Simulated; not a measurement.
# Ag6P2O8, a composed functional: a self-consistent calculation at fixed positions

Program: an electronic-structure code (development build), plane waves with its own PAW datasets. The cell is a slab in vacuum. It was generated, and needn't be a real material.

## Input

Lengths are in Å, energies in eV and positions fractional. Keys for the starting density, mixing and convergence are left out.

```yaml
crystal:
  lattice:
    - [8.699108, 0.0, 0.0]
    - [4.356124, -7.532084, 0.0]
    - [0.0, 0.0, 19.77621649]
  atoms:
    - { symbol: Ag, position: [0.88526, 0.11827, 0.47958876] }
    - { symbol: Ag, position: [0.791306, 0.540848, 0.56967163] }
    - { symbol: Ag, position: [0.541392, 0.287241, 0.57019079] }
    - { symbol: Ag, position: [0.623737, 0.873098, 0.48281331] }
    - { symbol: Ag, position: [0.117219, 0.632837, 0.47429741] }
    - { symbol: Ag, position: [0.295704, 0.778243, 0.56924099] }
    - { symbol: P, position: [0.202634, 0.211789, 0.52460526] }
    - { symbol: P, position: [0.541001, 0.54681, 0.42980921] }
    - { symbol: O, position: [0.111067, 0.402636, 0.54420825] }
    - { symbol: O, position: [0.430137, 0.44806, 0.45751643] }
    - { symbol: O, position: [0.40563, 0.11019, 0.55114208] }
    - { symbol: O, position: [0.874054, 0.871259, 0.53299962] }
    - { symbol: O, position: [0.106383, 0.108932, 0.54852802] }
    - { symbol: O, position: [0.439722, 0.754436, 0.45751432] }
    - { symbol: O, position: [0.212816, 0.198289, 0.43962476] }
    - { symbol: O, position: [0.740808, 0.445609, 0.45683007] }
kpoints:
  mp_grid: { grid: [3, 3, 1], shift: [0.5, 0.5, 0.0] }
magnetization:
  spin_polarized: false
scf:
  occupations: { method: cold, width: 0.1116 }
  lower_state_search: "off"
hamiltonian:
  pseudopotentials: { kind: paw }
  xc:
    exchange: { pbe: { weight: 1.0, kappa: 0.963, mu: 0.2645 } }
    correlation: pbe
efield:
  axis: 3
  dipole_correction: true
basis:
  ecutwfc: 420
```

## Result

- Free energy: -51862.1647 eV per cell, -3241.3853 eV per atom (its zero depends on the PAW datasets)
- Energy extrapolated to zero smearing: -51862.1535 eV per cell
- Valence electrons: 172
- k-points at the start of the run: 5
- Spin: not polarised

Electrons near each atom are the smooth valence density's integral over a sphere (radii in Å: Ag 1.40, P 1.39, O 0.95). The spheres may overlap, only waves up to 11 Å⁻¹ are summed, and the values aren't ionic charges.

| Atom | Electrons |
|---|---|
| Ag 1 | 17.74 |
| Ag 2 | 17.73 |
| Ag 3 | 17.73 |
| Ag 4 | 17.76 |
| Ag 5 | 17.75 |
| Ag 6 | 17.72 |
| P 7 | 8.84 |
| P 8 | 6.80 |
| O 9 | 5.87 |
| O 10 | 5.63 |
| O 11 | 5.73 |
| O 12 | 5.34 |
| O 13 | 5.78 |
| O 14 | 5.65 |
| O 15 | 5.57 |
| O 16 | 5.70 |

Long-wave Fourier components of the smooth valence density, as its integral over the cell times exp(-iG·r), in electrons:

| h k l | d, Å | Re | Im |
|---|---|---|---|
| 0 0 1 | 19.776 | -162 | 14.6 |
| 0 0 2 | 9.888 | 134 | -24.7 |
| 1 1 0 | 7.536 | 8.19 | -3.70 |
| 0 1 0 | 7.532 | -8.05 | 5.47 |
| 1 0 0 | 7.530 | -7.75 | 2.87 |
| 1 1 1 | 7.042 | -4.48 | 3.04 |
| 1 1 -1 | 7.042 | -9.35 | 1.69 |
| 0 1 1 | 7.039 | 7.87 | -7.94 |
| 0 1 -1 | 7.039 | 4.21 | -3.25 |
| 1 0 1 | 7.037 | 6.12 | -6.72 |
| 1 0 -1 | 7.037 | 5.46 | 0.48 |
| 0 0 3 | 6.592 | -94.6 | 27.3 |
| 1 1 2 | 5.994 | -1.02 | 0.50 |
| 1 1 -2 | 5.994 | 8.02 | 1.96 |

This state isn't known to be the ground state.
